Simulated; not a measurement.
# Ga18N17, PBE: a self-consistent calculation at fixed positions

Program: an electronic-structure code (development build), plane waves with its own PAW datasets. The cell is a crystal's, with a point defect. It was generated, and needn't be a real material.

## Input

Lengths are in Å, energies in eV and positions fractional. Keys for the starting density, mixing and convergence are left out.

```yaml
crystal:
  lattice:
    - [9.6701225, 0.0, 0.0]
    - [-4.83506125, 8.37457174, 0.0]
    - [0.0, 0.0, 5.20574928]
  atoms:
    - { symbol: Ga, position: [0.111111111, 0.888888889, 0.0] }
    - { symbol: Ga, position: [0.111111111, 0.222222222, 0.0] }
    - { symbol: Ga, position: [0.111111111, 0.555555556, 0.0], spin: 0.25 }
    - { symbol: Ga, position: [0.444444444, 0.888888889, 0.0] }
    - { symbol: Ga, position: [0.444444444, 0.222222222, 0.0] }
    - { symbol: Ga, position: [0.444444444, 0.555555556, 0.0] }
    - { symbol: Ga, position: [0.777777778, 0.888888889, 0.0] }
    - { symbol: Ga, position: [0.777777778, 0.222222222, 0.0], spin: 0.25 }
    - { symbol: Ga, position: [0.777777778, 0.555555556, 0.0], spin: 0.25 }
    - { symbol: Ga, position: [0.222222222, 0.777777778, 0.5] }
    - { symbol: Ga, position: [0.222222222, 0.111111111, 0.5] }
    - { symbol: Ga, position: [0.222222222, 0.444444444, 0.5] }
    - { symbol: Ga, position: [0.555555556, 0.777777778, 0.5] }
    - { symbol: Ga, position: [0.555555556, 0.111111111, 0.5] }
    - { symbol: Ga, position: [0.555555556, 0.444444444, 0.5] }
    - { symbol: Ga, position: [0.888888889, 0.777777778, 0.5] }
    - { symbol: Ga, position: [0.888888889, 0.111111111, 0.5] }
    - { symbol: Ga, position: [0.888888889, 0.444444444, 0.5], spin: 0.25 }
    - { symbol: "N", position: [0.111111111, 0.888888889, 0.379] }
    - { symbol: "N", position: [0.111111111, 0.222222222, 0.379] }
    - { symbol: "N", position: [0.111111111, 0.555555556, 0.379] }
    - { symbol: "N", position: [0.444444444, 0.888888889, 0.379] }
    - { symbol: "N", position: [0.444444444, 0.222222222, 0.379] }
    - { symbol: "N", position: [0.444444444, 0.555555556, 0.379] }
    - { symbol: "N", position: [0.777777778, 0.888888889, 0.379] }
    - { symbol: "N", position: [0.777777778, 0.222222222, 0.379] }
    - { symbol: "N", position: [0.777777778, 0.555555556, 0.379] }
    - { symbol: "N", position: [0.222222222, 0.777777778, 0.879] }
    - { symbol: "N", position: [0.222222222, 0.111111111, 0.879] }
    - { symbol: "N", position: [0.222222222, 0.444444444, 0.879] }
    - { symbol: "N", position: [0.555555556, 0.777777778, 0.879] }
    - { symbol: "N", position: [0.555555556, 0.111111111, 0.879] }
    - { symbol: "N", position: [0.555555556, 0.444444444, 0.879] }
    - { symbol: "N", position: [0.888888889, 0.777777778, 0.879] }
    - { symbol: "N", position: [0.888888889, 0.111111111, 0.879] }
kpoints:
  mp_grid: { grid: [2, 2, 4], shift: [0.0, 0.0, 0.5] }
magnetization:
  spin_polarized: true
scf:
  occupations: { method: fermi_dirac }
hamiltonian:
  pseudopotentials: { kind: paw }
  xc: pbe
basis:
  ecutwfc: 420
```

## Result

- Free energy: -74635.0332 eV per cell, -2132.4295 eV per atom (its zero depends on the PAW datasets)
- Energy extrapolated to zero smearing: -74634.9851 eV per cell
- Valence electrons: 319
- k-points at the start of the run: 4
- Spin: collinear, with every site's spin moment under 0.01 μB

Electrons near each atom are the smooth valence density's integral over a sphere (radii in Å: Ga 1.40, N 1.02). The spheres may overlap, only waves up to 11 Å⁻¹ are summed, and the values aren't ionic charges.

| Atom | Electrons |
|---|---|
| Ga 1 | 12.85 |
| Ga 2 | 12.85 |
| Ga 3 | 12.56 |
| Ga 4 | 12.85 |
| Ga 5 | 12.85 |
| Ga 6 | 12.85 |
| Ga 7 | 12.85 |
| Ga 8 | 12.56 |
| Ga 9 | 12.56 |
| Ga 10 | 12.85 |
| Ga 11 | 12.85 |
| Ga 12 | 12.85 |
| Ga 13 | 12.85 |
| Ga 14 | 12.85 |
| Ga 15 | 12.85 |
| Ga 16 | 12.85 |
| Ga 17 | 12.85 |
| Ga 18 | 12.54 |
| N 19 | 4.98 |
| N 20 | 4.98 |
| N 21 | 4.96 |
| N 22 | 4.98 |
| N 23 | 4.98 |
| N 24 | 4.98 |
| N 25 | 4.98 |
| N 26 | 4.96 |
| N 27 | 4.96 |
| N 28 | 4.97 |
| N 29 | 4.98 |
| N 30 | 4.97 |
| N 31 | 4.98 |
| N 32 | 4.97 |
| N 33 | 4.97 |
| N 34 | 4.97 |
| N 35 | 4.97 |

Long-wave Fourier components of the smooth valence density, as its integral over the cell times exp(-iG·r), in electrons:

| h k l | d, Å | Re | Im |
|---|---|---|---|
| 1 0 0 | 8.375 | -3.66 | -3.08 |
| 0 1 0 | 8.375 | 4.50 | 1.63 |
| 1 -1 0 | 8.375 | 4.50 | 1.63 |
| 0 0 1 | 5.206 | -3.18 | -3.01 |
| 1 1 0 | 4.835 | 2.16 | 3.73 |
| 2 -1 0 | 4.835 | 2.16 | 3.73 |
| 1 -2 0 | 4.835 | -4.31 | 0.00 |
| 0 1 1 | 4.421 | 1.84 | 3.72 |
| 0 1 -1 | 4.421 | 3.82 | -1.66 |
| 1 0 1 | 4.421 | -0.47 | -4.14 |
| 1 0 -1 | 4.421 | -4.14 | 0.27 |
| 1 -1 1 | 4.421 | 1.84 | 3.72 |
| 1 -1 -1 | 4.421 | 3.82 | -1.66 |
| 2 0 0 | 4.187 | -0.65 | -4.07 |

This state isn't known to be the ground state.
